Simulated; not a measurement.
# O6CoReK2, r2SCAN: a self-consistent calculation at fixed positions

Program: an electronic-structure code (development build), plane waves with its own PAW datasets. The cell is a known structure type with other elements put in, at an estimated volume. It was generated, and needn't be a real material.

## Input

Lengths are in Å, energies in eV and positions fractional. Keys for the starting density, mixing and convergence are left out.

```yaml
crystal:
  lattice:
    - [0.0, 5.776093, 0.0]
    - [5.776093, 0.0, 0.0]
    - [2.888046, 2.888046, -4.12802]
  atoms:
    - { symbol: O, position: [0.2282, 0.2897, 0.0] }
    - { symbol: O, position: [0.2897, 0.7718, 0.0] }
    - { symbol: O, position: [0.7718, 0.7103, 0.0] }
    - { symbol: O, position: [0.7103, 0.2282, 0.0] }
    - { symbol: Co, position: [0.0, 0.0, 0.0] }
    - { symbol: Re, position: [0.5, 0.5, 0.0] }
    - { symbol: K, position: [0.75, 0.25, 0.5] }
    - { symbol: K, position: [0.25, 0.75, 0.5] }
    - { symbol: O, position: [0.2575, 0.2575, 0.485] }
    - { symbol: O, position: [0.7425, 0.7425, 0.515] }
kpoints:
  mp_grid: { grid: [4, 4, 4], shift: [0.0, 0.0, 0.5] }
magnetization:
  spin_polarized: false
scf:
  occupations: { method: fermi_dirac }
  lower_state_search: "off"
hamiltonian:
  pseudopotentials: { kind: paw }
  xc: r2scan
basis:
  ecutwfc: 500
```

## Result

- Free energy: -22507.2599 eV per cell, -2250.7260 eV per atom (its zero depends on the PAW datasets)
- Energy extrapolated to zero smearing: -22507.2276 eV per cell
- Valence electrons: 86
- k-points at the start of the run: 12
- Spin: not polarised

Electrons near each atom are the smooth valence density's integral over a sphere (radii in Å: O 0.95, Co 1.39, Re 1.40, K 1.40). The spheres may overlap, only waves up to 11 Å⁻¹ are summed, and the values aren't ionic charges.

| Atom | Electrons |
|---|---|
| O 1 | 5.61 |
| O 2 | 5.61 |
| O 3 | 5.61 |
| O 4 | 5.61 |
| Co 5 | 16.18 |
| Re 6 | 13.85 |
| K 7 | 7.87 |
| K 8 | 7.87 |
| O 9 | 5.60 |
| O 10 | 5.60 |

Long-wave Fourier components of the smooth valence density, as its integral over the cell times exp(-iG·r), in electrons:

| h k l | d, Å | Re | Im |
|---|---|---|---|
| 0 1 0 | 4.733 | 1.76 | 0.00 |
| 0 1 1 | 4.733 | 1.76 | 0.00 |
| 1 0 0 | 4.733 | 1.76 | 0.00 |
| 1 0 1 | 4.733 | 1.76 | 0.00 |
| 0 0 1 | 4.128 | 21.8 | 0.00 |
| 1 -1 0 | 4.084 | 21.0 | 0.00 |
| 1 1 1 | 4.084 | 21.0 | 0.00 |
| 1 1 0 | 2.903 | 20.2 | 0.00 |
| 1 1 2 | 2.903 | 20.2 | 0.00 |
| 1 -1 1 | 2.903 | 20.2 | 0.00 |
| 1 -1 -1 | 2.903 | 20.2 | 0.00 |
| 0 2 1 | 2.888 | 22.1 | 0.00 |
| 2 0 1 | 2.888 | 22.1 | 0.00 |
| 0 1 2 | 2.484 | 5.08 | 0.00 |

This state isn't known to be the ground state.
